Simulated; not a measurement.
# W2Rh6, PBE +U: a self-consistent calculation at fixed positions

Program: an electronic-structure code (development build), plane waves with its own PAW datasets. The cell is a known structure type with other elements put in, then strained and with its atoms displaced. It was generated, and needn't be a real material.

## Input

Lengths are in Å, energies in eV and positions fractional. Keys for the starting density, mixing and convergence are left out.

```yaml
crystal:
  lattice:
    - [2.720826, 4.7604, -0.039855]
    - [-2.735165, 4.768679, -0.079742]
    - [0.031802, -0.055052, 4.260591]
  atoms:
    - { symbol: W, position: [0.262649, 0.341738, 0.234013] }
    - { symbol: W, position: [0.694308, 0.627784, 0.749338] }
    - { symbol: Rh, position: [0.873716, 0.80777, 0.302711] }
    - { symbol: Rh, position: [0.183533, 0.612389, 0.722947] }
    - { symbol: Rh, position: [0.347478, 0.741691, 0.259159] }
    - { symbol: Rh, position: [0.164611, 0.12831, 0.736523] }
    - { symbol: Rh, position: [0.794628, 0.325066, 0.210626] }
    - { symbol: Rh, position: [0.664805, 0.174529, 0.737461] }
kpoints:
  mp_grid: { grid: [4, 4, 4], shift: [0.5, 0.5, 0.5] }
magnetization:
  spin_polarized: false
scf:
  occupations: { method: fermi_dirac }
  lower_state_search: "off"
hamiltonian:
  pseudopotentials: { kind: paw }
  xc: pbe
  hubbard:
    projectors: all-electron-ortho-atomic
    sites: [{ species: W, l: d, u_eff: 2.03 }]
basis:
  ecutwfc: 420
```

## Result

- Free energy: -59180.1547 eV per cell, -7397.5193 eV per atom (its zero depends on the PAW datasets)
- Energy extrapolated to zero smearing: -59180.0481 eV per cell
- Valence electrons: 130
- k-points at the start of the run: 32
- Spin: not polarised

Electrons near each atom are the smooth valence density's integral over a sphere (radii in Å: W 1.40, Rh 1.40). The spheres may overlap, only waves up to 11 Å⁻¹ are summed, and the values aren't ionic charges.

| Atom | Electrons |
|---|---|
| W 1 | 12.83 |
| W 2 | 12.62 |
| Rh 3 | 16.88 |
| Rh 4 | 17.02 |
| Rh 5 | 16.86 |
| Rh 6 | 16.58 |
| Rh 7 | 16.89 |
| Rh 8 | 16.70 |

Eigenvalues of the Hubbard occupation matrices (for one spin):

- W 1 5d: 0.42 0.45 0.49 0.52 0.54
- W 2 5d: 0.46 0.47 0.48 0.50 0.53

Long-wave Fourier components of the smooth valence density, as the integral over the cell of the density times exp(-iG·r), in electrons:

| h k l | d, Å | Re | Im |
|---|---|---|---|
| 1 1 0 | 4.763 | 10.9 | 4.40 |
| 0 1 0 | 4.740 | -9.83 | -0.16 |
| 1 0 0 | 4.729 | 6.85 | -1.44 |
| 0 0 1 | 4.259 | -5.34 | 0.94 |
| 1 1 -1 | 3.216 | 2.93 | -1.87 |
| 0 1 -1 | 3.209 | -12.8 | -12.1 |
| 1 0 1 | 3.165 | 1.66 | -0.03 |
| 1 0 -1 | 3.164 | -6.19 | 3.13 |
| 1 1 1 | 3.136 | 0.26 | -10.1 |
| 0 1 1 | 3.129 | 7.70 | -1.86 |
| 1 2 0 | 2.748 | -9.07 | -2.15 |
| 2 1 0 | 2.741 | -8.61 | 7.72 |
| 1 -1 0 | 2.728 | -5.85 | 2.13 |
| 2 2 0 | 2.382 | -21.2 | -6.86 |

This state isn't known to be the ground state.
